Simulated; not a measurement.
# Na4HgP2, PBE: a self-consistent calculation at fixed positions

Program: an electronic-structure code (development build), plane waves with its own PAW datasets. The cell matches entry 7222946 of the Crystallography Open Database, at 1.033 times its volume per atom.

## Input

Lengths are in Å, energies in eV and positions fractional. Keys for the starting density, mixing and convergence are left out.

```yaml
crystal:
  lattice:
    - [5.06274, 0.0, 0.0]
    - [-2.53137, 4.384466, 0.0]
    - [0.0, -2.922974, 8.575046]
  atoms:
    - { symbol: Na, position: [0.2075, 0.415, 0.6225] }
    - { symbol: Na, position: [0.7925, 0.585, 0.3775] }
    - { symbol: Hg, position: [0.0, 0.0, 0.0] }
    - { symbol: P, position: [0.0933, 0.1866, 0.2799] }
    - { symbol: P, position: [0.9067, 0.8134, 0.7201] }
    - { symbol: Na, position: [0.4019, 0.8038, 0.2057] }
    - { symbol: Na, position: [0.5981, 0.1962, 0.7943] }
kpoints:
  mp_grid: { grid: [4, 4, 2], shift: [0.0, 0.5, 0.5] }
magnetization:
  spin_polarized: false
scf:
  occupations: { method: fermi_dirac }
  lower_state_search: "off"
hamiltonian:
  pseudopotentials: { kind: paw }
  xc: pbe
total_charge: 1
basis:
  ecutwfc: 420
```

## Result

- Free energy: -21276.7830 eV per cell, -3039.5404 eV per atom (its zero depends on the PAW datasets)
- Energy extrapolated to zero smearing: -21276.7188 eV per cell
- Valence electrons: 65
- k-points at the start of the run: 10
- Spin: not polarised

Electrons near each atom are the smooth valence density's integral over a sphere (radii in Å: Na 1.40, Hg 1.40, P 1.39). The spheres may overlap, only waves up to 11 Å⁻¹ are summed, and the values aren't ionic charges.

| Atom | Electrons |
|---|---|
| Na 1 | 8.22 |
| Na 2 | 8.22 |
| Hg 3 | 18.66 |
| P 4 | 4.32 |
| P 5 | 4.32 |
| Na 6 | 8.22 |
| Na 7 | 8.22 |

Long-wave Fourier components of the smooth valence density, as its integral over the cell times exp(-iG·r), in electrons:

| h k l | d, Å | Re | Im |
|---|---|---|---|
| 0 0 1 | 8.575 | 9.47 | 0.00 |
| 0 1 -1 | 4.322 | 12.7 | 0.00 |
| 1 0 0 | 4.322 | 12.7 | 0.00 |
| 1 -1 0 | 4.322 | 12.7 | 0.00 |
| 0 0 2 | 4.287 | -2.69 | 0.00 |
| 1 0 -1 | 4.150 | 9.88 | 0.00 |
| 1 -1 1 | 4.150 | 9.88 | 0.00 |
| 0 1 0 | 4.150 | 9.88 | 0.00 |
| 1 0 1 | 3.623 | 6.49 | 0.00 |
| 1 -1 -1 | 3.623 | 6.49 | 0.00 |
| 0 1 -2 | 3.623 | 6.49 | 0.00 |
| 1 0 -2 | 3.337 | 36.5 | 0.00 |
| 1 -1 2 | 3.337 | 36.5 | 0.00 |
| 0 1 1 | 3.337 | 36.5 | 0.00 |

This state isn't known to be the ground state.
